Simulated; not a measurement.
# Se8Au2P2B, PBE: a self-consistent calculation at fixed positions

Program: an electronic-structure code (development build), plane waves with its own PAW datasets. The cell is a crystal's, with a point defect. It was generated, and needn't be a real material.

## Input

Lengths are in Å, energies in eV and positions fractional. Keys for the starting density, mixing and convergence are left out.

```yaml
crystal:
  lattice:
    - [6.188203, -0.042341, -0.00398]
    - [1.309724, 7.137813, 0.005057]
    - [0.339204, 1.693822, 8.204011]
  atoms:
    - { symbol: Se, position: [0.411961, 0.253704, 0.363514] }
    - { symbol: Se, position: [0.582698, 0.753184, 0.632007] }
    - { symbol: Se, position: [0.040668, 0.013769, 0.700015] }
    - { symbol: Se, position: [0.960046, 0.982639, 0.294648] }
    - { symbol: Se, position: [0.164815, 0.524747, 0.67083] }
    - { symbol: Se, position: [0.844068, 0.469866, 0.335865] }
    - { symbol: Au, position: [0.000667, 0.003513, 0.993343] }
    - { symbol: Au, position: [0.505158, 0.493334, 0.495681] }
    - { symbol: Se, position: [0.716652, 0.289099, 0.988586] }
    - { symbol: Se, position: [0.291255, 0.708125, 0.018296] }
    - { symbol: P, position: [0.739002, 0.237983, 0.24137] }
    - { symbol: P, position: [0.258178, 0.748728, 0.761678] }
    - { symbol: B, position: [0.755094, 0.731407, 0.949223] }
kpoints:
  mp_grid: { grid: [3, 3, 3], shift: [0.5, 0.0, 0.5] }
magnetization:
  spin_polarized: false
scf:
  occupations: { method: fermi_dirac }
  lower_state_search: "off"
hamiltonian:
  pseudopotentials: { kind: paw }
  xc: pbe
basis:
  ecutwfc: 420
```

## Result

- Free energy: -71714.2557 eV per cell, -5516.4812 eV per atom (its zero depends on the PAW datasets)
- Energy extrapolated to zero smearing: -71714.1748 eV per cell
- Valence electrons: 179
- k-points at the start of the run: 14
- Spin: not polarised

Electrons near each atom are the smooth valence density's integral over a sphere (radii in Å: Se 1.40, Au 1.40, P 1.39, B 1.15). The spheres may overlap, only waves up to 11 Å⁻¹ are summed, and the values aren't ionic charges.

| Atom | Electrons |
|---|---|
| Se 1 | 15.13 |
| Se 2 | 15.05 |
| Se 3 | 15.20 |
| Se 4 | 15.23 |
| Se 5 | 15.20 |
| Se 6 | 15.13 |
| Au 7 | 17.99 |
| Au 8 | 18.00 |
| Se 9 | 15.24 |
| Se 10 | 15.16 |
| P 11 | 5.48 |
| P 12 | 5.46 |
| B 13 | 1.91 |

Long-wave Fourier components of the smooth valence density, as its integral over the cell times exp(-iG·r), in electrons:

| h k l | d, Å | Re | Im |
|---|---|---|---|
| 0 0 1 | 8.203 | -10.7 | 0.30 |
| 0 1 0 | 6.997 | -7.16 | 1.12 |
| 1 0 0 | 6.094 | 11.4 | 2.07 |
| 0 1 1 | 5.955 | 2.73 | 3.34 |
| 1 1 0 | 5.038 | 64.6 | -0.09 |
| 1 0 1 | 4.898 | 45.1 | 2.41 |
| 1 0 -1 | 4.886 | 5.97 | 0.71 |
| 0 1 -1 | 4.858 | 55.7 | 1.26 |
| 1 1 1 | 4.609 | 36.8 | -1.26 |
| 1 -1 0 | 4.252 | 24.2 | 0.76 |
| 0 0 2 | 4.101 | 12.8 | 1.79 |
| 1 1 -1 | 4.034 | 25.4 | 0.32 |
| 1 -1 -1 | 3.978 | -0.67 | 0.59 |
| 0 1 2 | 3.901 | 15.6 | -0.47 |

This state isn't known to be the ground state.
